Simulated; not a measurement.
# GeAg2S4Ba, PBE: a self-consistent calculation at fixed positions

Program: an electronic-structure code (development build), plane waves with its own PAW datasets. The cell is strained, with displaced atoms. It was generated, and needn't be a real material.

## Input

Lengths are in Å, energies in eV and positions fractional. Keys for the starting density, mixing and convergence are left out.

```yaml
crystal:
  lattice:
    - [-3.586737, 3.385948, 3.831902]
    - [3.468355, -3.422341, 3.762073]
    - [3.472618, 3.308222, -3.862897]
  atoms:
    - { symbol: Ge, position: [0.520095, 0.485826, 0.991179] }
    - { symbol: Ag, position: [0.754116, 0.259725, 0.49374] }
    - { symbol: Ag, position: [0.221383, 0.730753, 0.462548] }
    - { symbol: S, position: [0.514088, 0.495423, 0.368594] }
    - { symbol: S, position: [0.485674, 0.846728, 0.011573] }
    - { symbol: S, position: [0.15581, 0.148018, 0.610805] }
    - { symbol: S, position: [0.827787, 0.449488, 0.995016] }
    - { symbol: Ba, position: [0.0082, 0.006153, 0.987024] }
kpoints:
  mp_grid: { grid: [4, 4, 4], shift: [0.5, 0.5, 0.0] }
magnetization:
  spin_polarized: false
scf:
  occupations: { method: fermi_dirac }
  lower_state_search: "off"
hamiltonian:
  pseudopotentials: { kind: paw }
  xc: pbe
basis:
  ecutwfc: 420
```

## Result

- Free energy: -29039.0195 eV per cell, -3629.8774 eV per atom (its zero depends on the PAW datasets)
- Energy extrapolated to zero smearing: -29039.0194 eV per cell
- Valence electrons: 86
- k-points at the start of the run: 32
- Spin: not polarised

Electrons near each atom are the smooth valence density's integral over a sphere (radii in Å: Ge 1.40, Ag 1.40, S 1.32, Ba 1.40). The spheres may overlap, only waves up to 11 Å⁻¹ are summed, and the values aren't ionic charges.

| Atom | Electrons |
|---|---|
| Ge 1 | 13.70 |
| Ag 2 | 18.08 |
| Ag 3 | 18.04 |
| S 4 | 5.43 |
| S 5 | 5.38 |
| S 6 | 5.47 |
| S 7 | 5.71 |
| Ba 8 | 7.39 |

Long-wave Fourier components of the smooth valence density, as the integral over the cell of the density times exp(-iG·r), in electrons:

| h k l | d, Å | Re | Im |
|---|---|---|---|
| 1 0 -1 | 5.199 | -9.26 | 2.16 |
| 0 1 -1 | 5.045 | -8.89 | -0.71 |
| 0 1 0 | 5.045 | -11.8 | -2.84 |
| 1 0 0 | 4.994 | -6.40 | 1.62 |
| 1 -1 0 | 4.899 | -11.5 | -4.49 |
| 0 0 1 | 4.736 | -11.2 | -3.79 |
| 1 1 -1 | 3.796 | -19.2 | -1.54 |
| 1 -1 -1 | 3.468 | 32.5 | -4.82 |
| 1 -1 1 | 3.346 | 32.0 | 4.04 |
| 2 0 -1 | 3.021 | 36.6 | 4.65 |
| 1 1 -2 | 3.003 | 38.1 | -15.5 |
| 0 2 -1 | 2.980 | 35.9 | 6.78 |
| 1 1 0 | 2.922 | 36.8 | -5.25 |
| 2 -1 -1 | 2.911 | -3.60 | -2.38 |

This state isn't known to be the ground state.
